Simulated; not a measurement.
# Se4HgIn2, r2SCAN: a self-consistent calculation at fixed positions

Program: an electronic-structure code (development build), plane waves with its own PAW datasets. The cell is strained, with displaced atoms. It was generated, and needn't be a real material. It carries a charge of -1 e.

## Input

Lengths are in Å, energies in eV and positions fractional. Keys for the starting density, mixing and convergence are left out.

```yaml
crystal:
  lattice:
    - [0.051419, 5.475161, 0.046128]
    - [5.653959, 0.051419, -0.018485]
    - [2.87161, 2.716074, -5.639749]
  atoms:
    - { symbol: Se, position: [0.303433, 0.429348, 0.70441] }
    - { symbol: Se, position: [0.592622, 0.057792, 0.300544] }
    - { symbol: Se, position: [0.92841, 0.836631, 0.713285] }
    - { symbol: Se, position: [0.144246, 0.631068, 0.300083] }
    - { symbol: Hg, position: [0.983972, 0.963585, 0.062448] }
    - { symbol: In, position: [0.803421, 0.259168, 0.491515] }
    - { symbol: In, position: [0.496181, 0.479785, 0.998731] }
kpoints:
  mp_grid: { grid: [4, 4, 3], shift: [0.0, 0.0, 0.0] }
magnetization:
  spin_polarized: false
scf:
  occupations: { method: fermi_dirac }
  lower_state_search: "off"
hamiltonian:
  pseudopotentials: { kind: paw }
  xc: r2scan
total_charge: -1
basis:
  ecutwfc: 500
```

## Result

- Free energy: -46954.8336 eV per cell, -6707.8334 eV per atom (its zero depends on the PAW datasets)
- Energy extrapolated to zero smearing: -46954.7743 eV per cell
- Valence electrons: 111
- k-points at the start of the run: 26
- Spin: not polarised

Electrons near each atom are the smooth valence density's integral over a sphere (radii in Å: Se 1.40, Hg 1.40, In 1.40). The spheres may overlap, only waves up to 11 Å⁻¹ are summed, and the values aren't ionic charges.

| Atom | Electrons |
|---|---|
| Se 1 | 15.04 |
| Se 2 | 15.30 |
| Se 3 | 15.17 |
| Se 4 | 15.43 |
| Hg 5 | 18.92 |
| In 6 | 11.69 |
| In 7 | 11.56 |

Long-wave Fourier components of the smooth valence density, as the integral over the cell of the density times exp(-iG·r), in electrons:

| h k l | d, Å | Re | Im |
|---|---|---|---|
| 0 0 1 | 5.653 | -0.13 | -6.49 |
| 0 1 1 | 5.070 | 6.12 | -4.72 |
| 0 1 0 | 5.043 | 3.59 | 3.22 |
| 1 0 0 | 4.960 | 14.3 | 0.87 |
| 1 0 1 | 4.894 | 5.68 | -1.12 |
| 1 1 1 | 3.970 | 14.5 | -4.93 |
| 1 -1 0 | 3.897 | 9.69 | 5.49 |
| 1 1 0 | 3.260 | 23.0 | 46.1 |
| 1 1 2 | 3.237 | 30.6 | -46.0 |
| 1 -1 -1 | 3.233 | 29.4 | -40.5 |
| 1 -1 1 | 3.183 | 31.0 | 27.3 |
| 0 1 2 | 3.146 | 3.84 | -19.1 |
| 1 0 -1 | 3.129 | -2.71 | -7.16 |
| 0 1 -1 | 3.126 | 4.91 | 18.9 |

This state isn't known to be the ground state.
